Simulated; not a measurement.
# Ag, r2SCAN: a self-consistent calculation at fixed positions

Program: an electronic-structure code (development build), plane waves with its own PAW datasets. The system is an isolated atom, molecule or cluster in a periodic box.

## Input

Lengths are in Å, energies in eV and positions fractional. Keys for the starting density, mixing and convergence are left out.

```yaml
crystal:
  lattice:
    - [8.461848, 0.0, 0.0]
    - [0.0, 9.025083, 0.0]
    - [0.0, 0.0, 8.554508]
  atoms:
    - { symbol: Ag, position: [0.5, 0.5, 0.5], spin: 3.0 }
kpoints:
  mp_grid: { grid: [1, 1, 1], shift: [0.0, 0.0, 0.0] }
magnetization:
  spin_polarized: true
scf:
  occupations: { method: fermi_dirac, width: 0.0714 }
  lower_state_search: "off"
hamiltonian:
  pseudopotentials: { kind: paw }
  xc: r2scan
basis:
  ecutwfc: 500
```

## Result

- Free energy: -7601.0891 eV per cell, -7601.0891 eV per atom (its zero depends on the PAW datasets)
- Valence electrons: 19
- Spin: collinear
- Total spin moment of the cell: about 1.0 μB

Electrons near each atom are the smooth valence density's integral over a sphere (radii in Å: Ag 1.40). The spheres may overlap, only waves up to 11 Å⁻¹ are summed, and the values aren't ionic charges. The spin moments are the program's own, from other spheres that don't overlap.

| Atom | Electrons | Spin moment, μB |
|---|---|---|
| Ag 1 | 17.81 | 0.99 |

Long-wave Fourier components of the smooth valence density, as its integral over the cell times exp(-iG·r), in electrons:

| h k l | d, Å | Re | Im |
|---|---|---|---|
| 0 1 0 | 9.025 | -18.0 | 0.00 |
| 0 0 1 | 8.555 | -17.9 | 0.00 |
| 1 0 0 | 8.462 | -17.9 | 0.00 |
| 0 1 1 | 6.209 | 17.1 | 0.00 |
| 0 1 -1 | 6.209 | 17.1 | 0.00 |
| 1 1 0 | 6.173 | 17.1 | 0.00 |
| 1 -1 0 | 6.173 | 17.1 | 0.00 |
| 1 0 1 | 6.016 | 17.0 | 0.00 |
| 1 0 -1 | 6.016 | 17.0 | 0.00 |
| 1 1 1 | 5.006 | -16.2 | 0.00 |
| 1 1 -1 | 5.006 | -16.2 | 0.00 |
| 1 -1 1 | 5.006 | -16.2 | 0.00 |
| 1 -1 -1 | 5.006 | -16.2 | 0.00 |
| 0 2 0 | 4.513 | 15.7 | 0.00 |

This state isn't known to be the ground state.
